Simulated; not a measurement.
# RuNaO2, r2SCAN with spin-orbit coupling: a self-consistent calculation at fixed positions

Program: an electronic-structure code (development build), plane waves with its own PAW datasets. The cell is strained, with displaced atoms. It was generated, and needn't be a real material.

## Input

Lengths are in Å, energies in eV and positions fractional. Keys for the starting density, mixing and convergence are left out.

```yaml
crystal:
  lattice:
    - [1.549094, 2.596306, -0.000837]
    - [-1.425519, 2.52496, 0.064076]
    - [-0.159423, -1.640585, 5.271866]
  atoms:
    - { symbol: Ru, position: [0.528656, 0.551775, 0.472861], spin: 2, spin_axis: [0.97116, -0.23293, 0.05088] }
    - { symbol: Na, position: [0.942114, 0.052263, 0.021821] }
    - { symbol: O, position: [0.18047, 0.296293, 0.711725] }
    - { symbol: O, position: [0.88805, 0.706033, 0.312761] }
kpoints:
  mp_grid: { grid: [7, 7, 4], shift: [0.0, 0.0, 0.0] }
magnetization:
  noncollinear: true
  spin_orbit: true
scf:
  occupations: { method: fermi_dirac }
hamiltonian:
  pseudopotentials: { kind: paw_fr }
  xc: r2scan
basis:
  ecutwfc: 500
```

## Result

- Free energy: -8507.7132 eV per cell, -2126.9283 eV per atom (its zero depends on the PAW datasets)
- Energy extrapolated to zero smearing: -8507.6906 eV per cell
- Valence electrons: 37
- k-points at the start of the run: 196
- Spin: spinor wavefunctions
- Total spin moment of the cell: about (0.9, -0.2, 0.1) μB

Electrons near each atom are the smooth valence density's integral over a sphere (radii in Å: Ru 1.40, Na 1.40, O 0.95). The spheres may overlap, only waves up to 11 Å⁻¹ are summed, and the values aren't ionic charges. The spin moments are the program's own, under a smooth weight round each atom that overlaps its neighbours', so an atom can show some of a neighbour's spin and they needn't add up to the total.

| Atom | Electrons | Spin moment (x, y, z), μB |
|---|---|---|
| Ru 1 | 16.28 | 0.66, -0.16, 0.03 |
| Na 2 | 8.68 | 0.01, 0.00, 0.00 |
| O 3 | 5.74 | 0.17, -0.04, 0.01 |
| O 4 | 6.02 | 0.23, -0.06, 0.01 |

Long-wave Fourier components of the smooth valence density, as the integral over the cell of the density times exp(-iG·r), in electrons:

| h k l | d, Å | Re | Im |
|---|---|---|---|
| 0 0 1 | 5.288 | -8.66 | -3.01 |
| 0 0 2 | 2.644 | 7.36 | 2.18 |
| 1 0 0 | 2.579 | 2.39 | 2.66 |
| 1 1 -1 | 2.515 | -0.62 | 6.18 |
| 1 0 -1 | 2.511 | 5.67 | 1.18 |
| 0 1 0 | 2.504 | -3.94 | 0.57 |
| 1 1 0 | 2.453 | 5.95 | -1.99 |
| 0 1 -1 | 2.363 | 6.23 | -5.14 |
| 0 1 1 | 2.175 | 18.3 | -4.11 |
| 1 0 1 | 2.163 | 15.8 | 0.11 |
| 1 1 -2 | 2.124 | 15.9 | -3.55 |
| 1 0 -2 | 2.049 | -1.15 | 6.31 |
| 1 1 1 | 2.018 | 3.41 | 0.31 |
| 0 1 -2 | 1.924 | 5.41 | 3.71 |

This state isn't known to be the ground state.
